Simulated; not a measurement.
# Pt2Sn4, r2SCAN: a self-consistent calculation at fixed positions

Program: an electronic-structure code (development build), plane waves with its own PAW datasets. The cell is a known structure type with other elements put in, at an estimated volume. It was generated, and needn't be a real material.

## Input

Lengths are in Å, energies in eV and positions fractional. Keys for the starting density, mixing and convergence are left out.

```yaml
crystal:
  lattice:
    - [6.754392, 0.0, 0.0]
    - [0.0, 6.298795, 0.0]
    - [0.0, 0.0, 3.176101]
  atoms:
    - { symbol: Pt, position: [0.0, 0.0, 0.0] }
    - { symbol: Pt, position: [0.5, 0.5, 0.5] }
    - { symbol: Sn, position: [0.625, 0.17, 0.0] }
    - { symbol: Sn, position: [0.375, 0.83, 0.0] }
    - { symbol: Sn, position: [0.125, 0.33, 0.5] }
    - { symbol: Sn, position: [0.875, 0.67, 0.5] }
kpoints:
  mp_grid: { grid: [3, 3, 6], shift: [0.5, 0.0, 0.0] }
magnetization:
  spin_polarized: false
scf:
  occupations: { method: cold, width: 0.0449 }
  lower_state_search: "off"
hamiltonian:
  pseudopotentials: { kind: paw }
  xc: r2scan
basis:
  ecutwfc: 500
```

## Result

- Free energy: -49230.2150 eV per cell, -8205.0358 eV per atom (its zero depends on the PAW datasets)
- Energy extrapolated to zero smearing: -49230.2146 eV per cell
- Valence electrons: 92
- k-points at the start of the run: 16
- Spin: not polarised

Electrons near each atom are the smooth valence density's integral over a sphere (radii in Å: Pt 1.40, Sn 1.40). The spheres may overlap, only waves up to 11 Å⁻¹ are summed, and the values aren't ionic charges.

| Atom | Electrons |
|---|---|
| Pt 1 | 17.05 |
| Pt 2 | 17.05 |
| Sn 3 | 12.30 |
| Sn 4 | 12.30 |
| Sn 5 | 12.30 |
| Sn 6 | 12.30 |

Long-wave Fourier components of the smooth valence density, as the integral over the cell of the density times exp(-iG·r), in electrons:

| h k l | d, Å | Re | Im |
|---|---|---|---|
| 1 1 0 | 4.607 | 14.2 | 0.00 |
| 1 -1 0 | 4.607 | 14.2 | 0.00 |
| 2 0 0 | 3.377 | 24.1 | 0.00 |
| 0 2 0 | 3.149 | 4.72 | 0.00 |
| 2 1 0 | 2.976 | -28.2 | 0.00 |
| 2 -1 0 | 2.976 | 28.2 | 0.00 |
| 1 0 1 | 2.874 | -1.34 | 0.00 |
| 1 0 -1 | 2.874 | -1.34 | 0.00 |
| 1 2 0 | 2.854 | 18.6 | 0.00 |
| 1 -2 0 | 2.854 | -18.6 | 0.00 |
| 0 1 1 | 2.836 | 35.6 | 0.00 |
| 0 1 -1 | 2.836 | 35.6 | 0.00 |
| 1 1 1 | 2.615 | 17.7 | 0.00 |
| 1 1 -1 | 2.615 | 17.7 | 0.00 |

This state isn't known to be the ground state.
